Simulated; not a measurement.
# TaSn, r2SCAN: a self-consistent calculation at fixed positions

Program: an electronic-structure code (development build), plane waves with its own PAW datasets. The cell is a known structure type with other elements put in, then strained and with its atoms displaced. It was generated, and needn't be a real material.

## Input

Lengths are in Å, energies in eV and positions fractional. Keys for the starting density, mixing and convergence are left out.

```yaml
crystal:
  lattice:
    - [0.063113, 2.728188, 2.718873]
    - [2.751238, -0.001088, 2.783074]
    - [2.731846, 2.772996, 0.018305]
  atoms:
    - { symbol: Ta, position: [0.957093, 0.01159, 0.104692] }
    - { symbol: Sn, position: [0.536227, 0.489229, 0.560933] }
kpoints:
  mp_grid: { grid: [6, 6, 6], shift: [0.5, 0.5, 0.0] }
magnetization:
  spin_polarized: false
scf:
  occupations: { method: fermi_dirac }
  lower_state_search: "off"
hamiltonian:
  pseudopotentials: { kind: paw }
  xc: r2scan
basis:
  ecutwfc: 500
```

## Result

- Free energy: -15981.0345 eV per cell, -7990.5172 eV per atom (its zero depends on the PAW datasets)
- Energy extrapolated to zero smearing: -15981.0046 eV per cell
- Valence electrons: 27
- k-points at the start of the run: 108
- Spin: not polarised

Electrons near each atom are the smooth valence density's integral over a sphere (radii in Å: Ta 1.40, Sn 1.40). The spheres may overlap, only waves up to 11 Å⁻¹ are summed, and the values aren't ionic charges.

| Atom | Electrons |
|---|---|
| Ta 1 | 11.24 |
| Sn 2 | 12.82 |

Long-wave Fourier components of the smooth valence density, as its integral over the cell times exp(-iG·r), in electrons:

| h k l | d, Å | Re | Im |
|---|---|---|---|
| 0 1 0 | 3.189 | -1.63 | -1.11 |
| 1 1 1 | 3.188 | -1.12 | 1.35 |
| 0 0 1 | 3.159 | -2.47 | -1.06 |
| 1 0 0 | 3.091 | -1.68 | 3.75 |
| 1 0 1 | 2.751 | 11.6 | -6.53 |
| 1 1 0 | 2.741 | 13.1 | -0.05 |
| 0 1 1 | 2.709 | 11.3 | -6.11 |
| 0 1 -1 | 1.958 | 7.29 | 4.02 |
| 1 2 1 | 1.957 | 7.28 | -3.96 |
| 1 1 2 | 1.946 | 4.43 | -6.92 |
| 2 1 1 | 1.925 | 6.69 | -4.05 |
| 1 -1 0 | 1.914 | 7.66 | -0.38 |
| 1 0 -1 | 1.898 | 6.64 | 3.22 |
| 1 2 0 | 1.671 | -1.65 | 0.59 |

This state isn't known to be the ground state.
